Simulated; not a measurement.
# Mo2Se4, LDA +U: a self-consistent calculation at fixed positions

Program: an electronic-structure code (development build), plane waves with its own PAW datasets. The cell is a known structure type with other elements put in, at an estimated volume. It was generated, and needn't be a real material.

## Input

Lengths are in Å, energies in eV and positions fractional. Keys for the starting density, mixing and convergence are left out.

```yaml
crystal:
  lattice:
    - [1.67668601, 2.90410521, 0.0]
    - [-1.67668601, 2.90410521, 0.0]
    - [0.0, 0.0, 13.10529453]
  atoms:
    - { symbol: Mo, position: [0.33333, 0.33334, 0.25] }
    - { symbol: Mo, position: [0.66666, 0.66667, 0.75] }
    - { symbol: Se, position: [0.33333, 0.33334, 0.6225] }
    - { symbol: Se, position: [0.66666, 0.66667, 0.1225] }
    - { symbol: Se, position: [0.33333, 0.33334, 0.8775] }
    - { symbol: Se, position: [0.66667, 0.66667, 0.3775] }
kpoints:
  mp_grid: { grid: [6, 6, 2], shift: [0.0, 0.0, 0.0] }
magnetization:
  spin_polarized: true
scf:
  occupations: { method: fermi_dirac }
hamiltonian:
  pseudopotentials: { kind: paw }
  xc: lda
  hubbard:
    projectors: all-electron-ortho-atomic
    sites:
      - { species: Mo, l: d, u_eff: 2.31 }
      - { species: Se, l: p, u_eff: 0.0 }
    v: [{ species: [Mo, Se], l: [d, p], v: 1.28, r_cut: 3.069 }]
basis:
  ecutwfc: 420
```

## Result

- Free energy: -31221.0564 eV per cell, -5203.5094 eV per atom (its zero depends on the PAW datasets)
- Energy extrapolated to zero smearing: -31221.0561 eV per cell
- Valence electrons: 92
- k-points at the start of the run: 14
- Spin: collinear, with every site's spin moment under 0.01 μB

Electrons near each atom are the smooth valence density's integral over a sphere (radii in Å: Mo 1.40, Se 1.40). The spheres may overlap, only waves up to 11 Å⁻¹ are summed, and the values aren't ionic charges.

| Atom | Electrons |
|---|---|
| Mo 1 | 12.78 |
| Mo 2 | 12.78 |
| Se 3 | 15.10 |
| Se 4 | 15.10 |
| Se 5 | 15.10 |
| Se 6 | 15.10 |

Long-wave Fourier components of the smooth valence density, as its integral over the cell times exp(-iG·r), in electrons:

| h k l | d, Å | Re | Im |
|---|---|---|---|
| 0 0 2 | 6.553 | -22.5 | 0.00 |
| 0 0 4 | 3.276 | -29.0 | 0.00 |
| 0 1 0 | 2.904 | -28.8 | 0.00 |
| 1 0 0 | 2.904 | -28.8 | 0.00 |
| 1 1 0 | 2.904 | -28.8 | 0.00 |
| 0 1 1 | 2.835 | 12.7 | 0.00 |
| 0 1 -1 | 2.835 | -12.7 | 0.00 |
| 1 0 1 | 2.835 | 12.7 | 0.00 |
| 1 0 -1 | 2.835 | -12.7 | 0.00 |
| 1 1 1 | 2.835 | -12.7 | 0.00 |
| 1 1 -1 | 2.835 | 12.7 | 0.00 |
| 0 1 2 | 2.655 | 6.02 | 0.00 |
| 0 1 -2 | 2.655 | 6.02 | 0.00 |
| 1 0 2 | 2.655 | 6.02 | 0.00 |

This state isn't known to be the ground state.
